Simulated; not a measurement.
# Pb2Co3S2, r2SCAN with spin-orbit coupling: a self-consistent calculation at fixed positions

Program: an electronic-structure code (development build), plane waves with its own PAW datasets. The cell is a known structure type with other elements put in, then strained and with its atoms displaced. It was generated, and needn't be a real material.

## Input

Lengths are in Å, energies in eV and positions fractional. Keys for the starting density, mixing and convergence are left out.

```yaml
crystal:
  lattice:
    - [2.831425, -1.606391, -4.591294]
    - [0.08193, 3.307606, -4.574643]
    - [2.675889, 1.611197, 4.494349]
  atoms:
    - { symbol: Pb, position: [0.002719, 0.99494, 0.984414] }
    - { symbol: Pb, position: [0.502069, 0.481542, 0.498464] }
    - { symbol: Co, position: [0.527228, 0.970657, 0.497286], spin: 3, spin_axis: [0.50307, -0.28541, -0.81576] }
    - { symbol: Co, position: [0.997742, 0.507575, 0.493251], spin: 3, spin_axis: [0.50307, -0.28541, -0.81576] }
    - { symbol: Co, position: [0.968293, 0.970919, 0.443239], spin: 3, spin_axis: [0.50307, -0.28541, -0.81576] }
    - { symbol: S, position: [0.28304, 0.312017, 0.857324] }
    - { symbol: S, position: [0.712508, 0.708716, 0.12452] }
kpoints:
  mp_grid: { grid: [4, 4, 4], shift: [0.0, 0.0, 0.5] }
magnetization:
  noncollinear: true
  spin_orbit: true
scf:
  occupations: { method: gaussian, width: 0.2476 }
hamiltonian:
  pseudopotentials: { kind: paw_fr }
  xc: r2scan
basis:
  ecutwfc: 500
```

## Result

- Free energy: -40976.9650 eV per cell, -5853.8521 eV per atom (its zero depends on the PAW datasets)
- Energy extrapolated to zero smearing: -40976.9242 eV per cell
- Valence electrons: 91
- k-points at the start of the run: 64
- Spin: spinor wavefunctions
- Total spin moment of the cell: about (1.9, -1.1, -3.2) μB

Electrons near each atom are the smooth valence density's integral over a sphere (radii in Å: Pb 1.40, Co 1.39, S 1.32). The spheres may overlap, only waves up to 11 Å⁻¹ are summed, and the values aren't ionic charges. The spin moments are the program's own, under a smooth weight round each atom that overlaps its neighbours', so an atom can show some of a neighbour's spin and they needn't add up to the total.

| Atom | Electrons | Spin moment (x, y, z), μB |
|---|---|---|
| Pb 1 | 12.08 | -0.01, 0.00, 0.01 |
| Pb 2 | 12.09 | -0.04, 0.02, 0.06 |
| Co 3 | 16.66 | 0.73, -0.41, -1.18 |
| Co 4 | 16.82 | 0.67, -0.38, -1.08 |
| Co 5 | 16.76 | 0.68, -0.39, -1.10 |
| S 6 | 5.37 | 0.00, 0.00, 0.01 |
| S 7 | 5.61 | 0.00, 0.00, 0.00 |

Long-wave Fourier components of the smooth valence density, as its integral over the cell times exp(-iG·r), in electrons:

| h k l | d, Å | Re | Im |
|---|---|---|---|
| 0 1 0 | 4.645 | 11.6 | 5.42 |
| 1 0 0 | 4.563 | 12.8 | 5.59 |
| 1 1 -1 | 4.551 | 13.1 | -3.19 |
| 0 0 1 | 4.482 | -37.6 | -4.77 |
| 1 1 0 | 4.000 | -2.65 | 7.09 |
| 1 0 -1 | 3.965 | -1.87 | -1.08 |
| 0 1 -1 | 3.883 | -1.75 | -0.01 |
| 1 2 -1 | 2.821 | 6.29 | 1.46 |
| 0 1 1 | 2.818 | 6.03 | -7.06 |
| 1 -1 0 | 2.814 | 7.05 | 2.85 |
| 2 1 -1 | 2.814 | 6.76 | -1.93 |
| 1 0 1 | 2.752 | 5.86 | -8.22 |
| 1 1 -2 | 2.736 | 3.50 | -3.31 |
| 1 2 0 | 2.428 | 12.2 | 1.62 |

This state isn't known to be the ground state.
